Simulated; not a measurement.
# NbIr3, PBE: a self-consistent calculation at fixed positions

Program: an electronic-structure code (development build), plane waves with its own PAW datasets. The cell matches entry 1523509 of the Crystallography Open Database, at 1.032 times its volume per atom.

## Input

Lengths are in Å, energies in eV and positions fractional. Keys for the starting density, mixing and convergence are left out.

```yaml
crystal:
  lattice:
    - [3.934695, 0.0, 0.0]
    - [0.0, 3.934695, 0.0]
    - [0.0, 0.0, 3.934695]
  atoms:
    - { symbol: Nb, position: [0.0, 0.0, 0.0] }
    - { symbol: Ir, position: [0.0, 0.5, 0.5] }
    - { symbol: Ir, position: [0.5, 0.0, 0.5] }
    - { symbol: Ir, position: [0.5, 0.5, 0.0] }
kpoints:
  mp_grid: { grid: [5, 5, 5], shift: [0.5, 0.5, 0.5] }
magnetization:
  spin_polarized: false
scf:
  occupations: { method: fermi_dirac }
  lower_state_search: "off"
hamiltonian:
  pseudopotentials: { kind: paw }
  xc: pbe
basis:
  ecutwfc: 420
```

## Result

- Free energy: -40360.7066 eV per cell, -10090.1766 eV per atom (its zero depends on the PAW datasets)
- Energy extrapolated to zero smearing: -40360.6809 eV per cell
- Valence electrons: 64
- k-points at the start of the run: 10
- Spin: not polarised

Electrons near each atom are the smooth valence density's integral over a sphere (radii in Å: Nb 1.40, Ir 1.40). The spheres may overlap, only waves up to 11 Å⁻¹ are summed, and the values aren't ionic charges.

| Atom | Electrons |
|---|---|
| Nb 1 | 11.49 |
| Ir 2 | 16.13 |
| Ir 3 | 16.13 |
| Ir 4 | 16.13 |

Long-wave Fourier components of the smooth valence density, as its integral over the cell times exp(-iG·r), in electrons:

| h k l | d, Å | Re | Im |
|---|---|---|---|
| 0 0 1 | 3.935 | -3.65 | 0.00 |
| 0 1 0 | 3.935 | -3.65 | 0.00 |
| 1 0 0 | 3.935 | -3.65 | 0.00 |
| 0 1 1 | 2.782 | -3.01 | 0.00 |
| 0 1 -1 | 2.782 | -3.01 | 0.00 |
| 1 0 1 | 2.782 | -3.01 | 0.00 |
| 1 0 -1 | 2.782 | -3.01 | 0.00 |
| 1 1 0 | 2.782 | -3.01 | 0.00 |
| 1 -1 0 | 2.782 | -3.01 | 0.00 |
| 1 1 1 | 2.272 | 25.5 | 0.00 |
| 1 1 -1 | 2.272 | 25.5 | 0.00 |
| 1 -1 1 | 2.272 | 25.5 | 0.00 |
| 1 -1 -1 | 2.272 | 25.5 | 0.00 |
| 0 0 2 | 1.967 | 20.0 | 0.00 |

This state isn't known to be the ground state.
